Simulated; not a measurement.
# Tm4InGe4Ni2, PBE: a self-consistent calculation at fixed positions

Program: an electronic-structure code (development build), plane waves with its own PAW datasets. The cell matches entry 4332550 of the Crystallography Open Database, at 1.016 times its volume per atom.

## Input

Lengths are in Å, energies in eV and positions fractional. Keys for the starting density, mixing and convergence are left out.

```yaml
crystal:
  lattice:
    - [0.0, 4.196324, 0.0]
    - [7.666003, -2.098162, 0.0]
    - [2.219457, 0.0, -6.619822]
  atoms:
    - { symbol: Tm, position: [0.4094, 0.8188, 0.38885] }
    - { symbol: Tm, position: [0.5906, 0.1812, 0.61115] }
    - { symbol: Tm, position: [0.3447, 0.6894, 0.93666] }
    - { symbol: Tm, position: [0.6553, 0.3106, 0.06334] }
    - { symbol: In, position: [0.0, 0.0, 0.0] }
    - { symbol: Ge, position: [0.20088, 0.40176, 0.7371] }
    - { symbol: Ge, position: [0.79912, 0.59824, 0.2629] }
    - { symbol: Ge, position: [0.06519, 0.13038, 0.33771] }
    - { symbol: Ge, position: [0.93481, 0.86962, 0.66229] }
    - { symbol: Ni, position: [0.21809, 0.43618, 0.3616] }
    - { symbol: Ni, position: [0.78191, 0.56382, 0.6384] }
kpoints:
  mp_grid: { grid: [5, 3, 3], shift: [0.0, 0.5, 0.0] }
magnetization:
  spin_polarized: false
scf:
  occupations: { method: fermi_dirac }
  lower_state_search: "off"
hamiltonian:
  pseudopotentials: { kind: paw }
  xc: pbe
basis:
  ecutwfc: 420
```

## Result

- Free energy: -86110.1540 eV per cell, -7828.1958 eV per atom (its zero depends on the PAW datasets)
- Energy extrapolated to zero smearing: -86109.3850 eV per cell
- Valence electrons: 197
- k-points at the start of the run: 23
- Spin: not polarised

Electrons near each atom are the smooth valence density's integral over a sphere (radii in Å: Tm 1.40, In 1.40, Ge 1.40, Ni 1.38). The spheres may overlap, only waves up to 11 Å⁻¹ are summed, and the values aren't ionic charges.

| Atom | Electrons |
|---|---|
| Tm 1 | 20.94 |
| Tm 2 | 20.94 |
| Tm 3 | 20.93 |
| Tm 4 | 20.93 |
| In 5 | 11.52 |
| Ge 6 | 13.16 |
| Ge 7 | 13.16 |
| Ge 8 | 13.23 |
| Ge 9 | 13.23 |
| Ni 10 | 17.79 |
| Ni 11 | 17.79 |

Long-wave Fourier components of the smooth valence density, as its integral over the cell times exp(-iG·r), in electrons:

| h k l | d, Å | Re | Im |
|---|---|---|---|
| 0 1 0 | 7.268 | -21.2 | 0.00 |
| 0 0 1 | 6.620 | -19.4 | 0.00 |
| 0 1 1 | 5.920 | -5.54 | 0.00 |
| 0 1 -1 | 4.266 | -1.16 | 0.00 |
| 1 0 0 | 4.032 | -8.26 | 0.00 |
| 1 -1 0 | 4.032 | -8.26 | 0.00 |
| 0 2 1 | 3.724 | -6.08 | 0.00 |
| 0 2 0 | 3.634 | -12.9 | 0.00 |
| 1 0 1 | 3.587 | -11.3 | 0.00 |
| 1 -1 -1 | 3.587 | -11.3 | 0.00 |
| 0 1 2 | 3.455 | -13.0 | 0.00 |
| 1 0 -1 | 3.316 | 8.23 | 0.00 |
| 1 -1 1 | 3.316 | 8.23 | 0.00 |
| 0 0 2 | 3.310 | 2.91 | 0.00 |

This state isn't known to be the ground state.
